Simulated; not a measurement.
# Sr2CuO5Mo, PBE: a self-consistent calculation at fixed positions

Program: an electronic-structure code (development build), plane waves with its own PAW datasets. The cell is a crystal's, with a point defect. It was generated, and needn't be a real material.

## Input

Lengths are in Å, energies in eV and positions fractional. Keys for the starting density, mixing and convergence are left out.

```yaml
crystal:
  lattice:
    - [0.05521, 5.296773, 0.03623]
    - [5.395646, 0.05521, 0.025622]
    - [2.705569, 2.647912, -4.200915]
  atoms:
    - { symbol: Sr, position: [0.755278, 0.23613, 0.515271] }
    - { symbol: Sr, position: [0.24156, 0.742039, 0.489659] }
    - { symbol: Cu, position: [0.020689, 0.994715, 0.964743] }
    - { symbol: O, position: [0.292233, 0.266468, 0.408996] }
    - { symbol: Mo, position: [0.508317, 0.500197, 0.980491] }
    - { symbol: O, position: [0.203272, 0.290361, 0.000793] }
    - { symbol: O, position: [0.250449, 0.76797, 0.015085] }
    - { symbol: O, position: [0.825981, 0.695807, 0.998428] }
    - { symbol: O, position: [0.680699, 0.178746, 0.04021] }
kpoints:
  mp_grid: { grid: [4, 4, 4], shift: [0.5, 0.5, 0.0] }
magnetization:
  spin_polarized: false
scf:
  occupations: { method: fermi_dirac }
  lower_state_search: "off"
hamiltonian:
  pseudopotentials: { kind: paw }
  xc: pbe
total_charge: 1
basis:
  ecutwfc: 420
```

## Result

- Free energy: -21521.0242 eV per cell, -2391.2249 eV per atom (its zero depends on the PAW datasets)
- Energy extrapolated to zero smearing: -21520.9497 eV per cell
- Valence electrons: 82
- k-points at the start of the run: 32
- Spin: not polarised

Electrons near each atom are the smooth valence density's integral over a sphere (radii in Å: Sr 1.40, Cu 1.40, O 0.95, Mo 1.40). The spheres may overlap, only waves up to 11 Å⁻¹ are summed, and the values aren't ionic charges.

| Atom | Electrons |
|---|---|
| Sr 1 | 8.01 |
| Sr 2 | 8.02 |
| Cu 3 | 19.61 |
| O 4 | 5.71 |
| Mo 5 | 13.44 |
| O 6 | 5.67 |
| O 7 | 5.73 |
| O 8 | 5.66 |
| O 9 | 5.68 |

Long-wave Fourier components of the smooth valence density, as its integral over the cell times exp(-iG·r), in electrons:

| h k l | d, Å | Re | Im |
|---|---|---|---|
| 0 1 0 | 4.568 | 5.77 | -4.47 |
| 0 1 1 | 4.530 | 3.20 | 7.65 |
| 1 0 0 | 4.516 | 7.11 | -7.72 |
| 1 0 1 | 4.463 | 5.47 | 5.58 |
| 0 0 1 | 4.231 | 29.4 | 0.30 |
| 1 1 1 | 3.818 | 16.9 | 5.27 |
| 1 -1 0 | 3.741 | 15.5 | -4.68 |
| 1 1 0 | 2.858 | 24.2 | 3.86 |
| 1 1 2 | 2.812 | 24.9 | 4.06 |
| 1 -1 -1 | 2.807 | 23.4 | -6.70 |
| 1 -1 1 | 2.798 | 23.6 | -0.87 |
| 0 2 1 | 2.697 | 17.7 | 5.40 |
| 2 0 1 | 2.648 | 18.8 | -1.07 |
| 0 1 -1 | 2.509 | 8.86 | 2.18 |

This state isn't known to be the ground state.
